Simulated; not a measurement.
# Mg4Sb4Cu4, r2SCAN: a self-consistent calculation at fixed positions

Program: an electronic-structure code (development build), plane waves with its own PAW datasets. The cell is a known structure type with other elements put in, at an estimated volume. It was generated, and needn't be a real material.

## Input

Lengths are in Å, energies in eV and positions fractional. Keys for the starting density, mixing and convergence are left out.

```yaml
crystal:
  lattice:
    - [5.910244, 0.0, 0.0]
    - [0.0, 5.821884, 0.0]
    - [2.226444, 0.0, 5.474849]
  atoms:
    - { symbol: Mg, position: [0.7, 0.015, 0.3] }
    - { symbol: Mg, position: [0.3, 0.515, 0.2] }
    - { symbol: Mg, position: [0.3, 0.985, 0.7] }
    - { symbol: Mg, position: [0.7, 0.485, 0.8] }
    - { symbol: Sb, position: [0.149, 0.131, 0.132] }
    - { symbol: Sb, position: [0.851, 0.631, 0.368] }
    - { symbol: Sb, position: [0.851, 0.869, 0.868] }
    - { symbol: Sb, position: [0.149, 0.369, 0.632] }
    - { symbol: Cu, position: [0.644, 0.145, 0.667] }
    - { symbol: Cu, position: [0.356, 0.645, 0.833] }
    - { symbol: Cu, position: [0.356, 0.855, 0.333] }
    - { symbol: Cu, position: [0.644, 0.355, 0.167] }
kpoints:
  mp_grid: { grid: [4, 3, 4], shift: [0.5, 0.0, 0.5] }
magnetization:
  spin_polarized: false
scf:
  occupations: { method: fermi_dirac, width: 0.051 }
  lower_state_search: "off"
hamiltonian:
  pseudopotentials: { kind: paw }
  xc: r2scan
basis:
  ecutwfc: 500
```

## Result

- Free energy: -60212.1579 eV per cell, -5017.6798 eV per atom (its zero depends on the PAW datasets)
- Energy extrapolated to zero smearing: -60212.1352 eV per cell
- Valence electrons: 176
- k-points at the start of the run: 16
- Spin: not polarised

Electrons near each atom are the smooth valence density's integral over a sphere (radii in Å: Mg 1.40, Sb 1.40, Cu 1.40). The spheres may overlap, only waves up to 11 Å⁻¹ are summed, and the values aren't ionic charges.

| Atom | Electrons |
|---|---|
| Mg 1 | 10.08 |
| Mg 2 | 10.08 |
| Mg 3 | 10.08 |
| Mg 4 | 10.08 |
| Sb 5 | 13.38 |
| Sb 6 | 13.38 |
| Sb 7 | 13.38 |
| Sb 8 | 13.38 |
| Cu 9 | 18.82 |
| Cu 10 | 18.82 |
| Cu 11 | 18.82 |
| Cu 12 | 18.82 |

Long-wave Fourier components of the smooth valence density, as the integral over the cell of the density times exp(-iG·r), in electrons:

| h k l | d, Å | Re | Im |
|---|---|---|---|
| 1 0 0 | 5.475 | -24.3 | 0.00 |
| 0 1 1 | 3.988 | -9.76 | 0.00 |
| 0 1 -1 | 3.988 | -9.76 | 0.00 |
| 1 1 0 | 3.988 | 17.5 | 0.00 |
| 1 -1 0 | 3.988 | -17.5 | 0.00 |
| 1 1 1 | 3.751 | 11.2 | 0.00 |
| 1 -1 1 | 3.751 | 11.2 | 0.00 |
| 1 0 2 | 2.929 | 18.6 | 0.00 |
| 0 2 0 | 2.911 | 10.8 | 0.00 |
| 1 1 -1 | 2.870 | 35.3 | 0.00 |
| 1 -1 -1 | 2.870 | 35.3 | 0.00 |
| 0 0 2 | 2.737 | -52.9 | 0.00 |
| 2 0 0 | 2.737 | -44.9 | 0.00 |
| 1 1 2 | 2.617 | -8.29 | 0.00 |

This state isn't known to be the ground state.
